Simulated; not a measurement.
# Se4Cu2O10, r2SCAN: a self-consistent calculation at fixed positions

Program: an electronic-structure code (development build), plane waves with its own PAW datasets. The cell is disordered. It was generated, and needn't be a real material.

## Input

Lengths are in Å, energies in eV and positions fractional. Keys for the starting density, mixing and convergence are left out.

```yaml
crystal:
  lattice:
    - [6.947276, 1.759275, 0.096149]
    - [0.104564, 5.522602, -0.631373]
    - [-0.377552, -0.108564, 6.453757]
  atoms:
    - { symbol: Se, position: [0.252634, 0.059703, 0.381226] }
    - { symbol: Se, position: [0.821802, 0.10262, 0.825728] }
    - { symbol: Se, position: [0.842022, 0.300808, 0.308489] }
    - { symbol: Se, position: [0.510485, 0.85686, 0.713026] }
    - { symbol: Cu, position: [0.40671, 0.484215, 0.252584] }
    - { symbol: Cu, position: [0.064672, 0.662573, 0.557712] }
    - { symbol: O, position: [0.317221, 0.303092, 0.718458] }
    - { symbol: O, position: [0.887112, 0.783927, 0.207766] }
    - { symbol: O, position: [0.71048, 0.982269, 0.45839] }
    - { symbol: O, position: [0.572174, 0.359021, 0.602831] }
    - { symbol: O, position: [0.067268, 0.455039, 0.901538] }
    - { symbol: O, position: [0.605265, 0.520207, 0.941477] }
    - { symbol: O, position: [0.303346, 0.648886, 0.89262] }
    - { symbol: O, position: [0.537734, 0.93763, 0.138107] }
    - { symbol: O, position: [0.088584, 0.917989, 0.060347] }
    - { symbol: O, position: [0.273762, 0.148509, 0.010534] }
kpoints:
  mp_grid: { grid: [3, 4, 3], shift: [0.5, 0.0, 0.5] }
magnetization:
  spin_polarized: false
scf:
  occupations: { method: gaussian, width: 0.0675 }
  lower_state_search: "off"
hamiltonian:
  pseudopotentials: { kind: paw }
  xc: r2scan
basis:
  ecutwfc: 500
```

## Result

- Free energy: -40809.8932 eV per cell, -2550.6183 eV per atom (its zero depends on the PAW datasets)
- Energy extrapolated to zero smearing: -40809.8788 eV per cell
- Valence electrons: 162
- k-points at the start of the run: 19
- Spin: not polarised

Electrons near each atom are the smooth valence density's integral over a sphere (radii in Å: Se 1.40, Cu 1.40, O 0.95). The spheres may overlap, only waves up to 11 Å⁻¹ are summed, and the values aren't ionic charges.

| Atom | Electrons |
|---|---|
| Se 1 | 14.48 |
| Se 2 | 14.36 |
| Se 3 | 14.42 |
| Se 4 | 14.34 |
| Cu 5 | 17.75 |
| Cu 6 | 17.77 |
| O 7 | 5.21 |
| O 8 | 5.19 |
| O 9 | 5.25 |
| O 10 | 5.26 |
| O 11 | 5.18 |
| O 12 | 5.22 |
| O 13 | 5.20 |
| O 14 | 5.20 |
| O 15 | 5.21 |
| O 16 | 5.20 |

Long-wave Fourier components of the smooth valence density, as its integral over the cell times exp(-iG·r), in electrons:

| h k l | d, Å | Re | Im |
|---|---|---|---|
| 1 0 0 | 6.919 | -6.11 | -10.0 |
| 0 0 1 | 6.409 | -10.1 | -3.87 |
| 0 1 0 | 5.327 | 2.37 | -2.18 |
| 1 1 0 | 4.868 | 12.2 | 11.2 |
| 1 0 -1 | 4.734 | 0.55 | 3.72 |
| 1 0 1 | 4.670 | -11.9 | 2.03 |
| 0 1 -1 | 4.370 | 12.9 | -11.7 |
| 1 1 -1 | 4.127 | 16.4 | 1.38 |
| 0 1 1 | 3.869 | -10.0 | 3.56 |
| 1 -1 0 | 3.778 | -6.92 | 8.35 |
| 1 1 1 | 3.667 | -0.66 | -18.3 |
| 2 0 0 | 3.459 | 3.31 | 13.6 |
| 1 -1 1 | 3.374 | -0.33 | -2.82 |
| 2 1 0 | 3.316 | 2.07 | 29.4 |

This state isn't known to be the ground state.
